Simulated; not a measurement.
# AgMg2Pr, r2SCAN: a self-consistent calculation at fixed positions

Program: an electronic-structure code (development build), plane waves with its own PAW datasets. The cell is strained, with displaced atoms. It was generated, and needn't be a real material.

## Input

Lengths are in Å, energies in eV and positions fractional. Keys for the starting density, mixing and convergence are left out.

```yaml
crystal:
  lattice:
    - [-0.085076, 3.557246, 3.627071]
    - [3.497032, -0.022753, 3.564748]
    - [3.527435, 3.525326, -0.053156]
  atoms:
    - { symbol: Ag, position: [0.98488, 0.015192, 0.004254] }
    - { symbol: Mg, position: [0.268697, 0.312056, 0.227071] }
    - { symbol: Mg, position: [0.72431, 0.714199, 0.761321] }
    - { symbol: Pr, position: [0.551878, 0.491689, 0.459167] }
kpoints:
  mp_grid: { grid: [4, 5, 4], shift: [0.5, 0.0, 0.5] }
magnetization:
  spin_polarized: false
scf:
  occupations: { method: gaussian, width: 0.1046 }
  lower_state_search: standard
hamiltonian:
  pseudopotentials: { kind: paw }
  xc: r2scan
basis:
  ecutwfc: 500
```

## Result

- Free energy: -18403.5606 eV per cell, -4600.8902 eV per atom (its zero depends on the PAW datasets)
- Energy extrapolated to zero smearing: -18403.5125 eV per cell
- Valence electrons: 52
- k-points at the start of the run: 40
- Spin: not polarised

Electrons near each atom are the smooth valence density's integral over a sphere (radii in Å: Ag 1.40, Mg 1.40, Pr 1.40). The spheres may overlap, only waves up to 11 Å⁻¹ are summed, and the values aren't ionic charges.

| Atom | Electrons |
|---|---|
| Ag 1 | 18.04 |
| Mg 2 | 9.01 |
| Mg 3 | 9.02 |
| Pr 4 | 10.50 |

Long-wave Fourier components of the smooth valence density, as its integral over the cell times exp(-iG·r), in electrons:

| h k l | d, Å | Re | Im |
|---|---|---|---|
| 1 0 0 | 4.198 | 5.33 | 4.01 |
| 0 0 1 | 4.148 | 9.25 | -2.39 |
| 0 1 0 | 4.103 | 2.32 | -1.46 |
| 1 1 1 | 4.067 | 12.6 | -0.41 |
| 1 1 0 | 3.621 | 7.17 | -1.07 |
| 0 1 1 | 3.553 | 5.60 | 1.04 |
| 1 0 1 | 3.552 | 5.69 | -0.39 |
| 1 0 -1 | 2.578 | 27.4 | -1.22 |
| 2 1 1 | 2.539 | 26.4 | -0.68 |
| 0 1 -1 | 2.533 | 26.8 | -3.03 |
| 1 -1 0 | 2.532 | 27.4 | 1.83 |
| 1 2 1 | 2.496 | 25.0 | -2.27 |
| 1 1 2 | 2.493 | 27.2 | 0.53 |
| 2 1 0 | 2.200 | 13.4 | 2.43 |

This state isn't known to be the ground state.
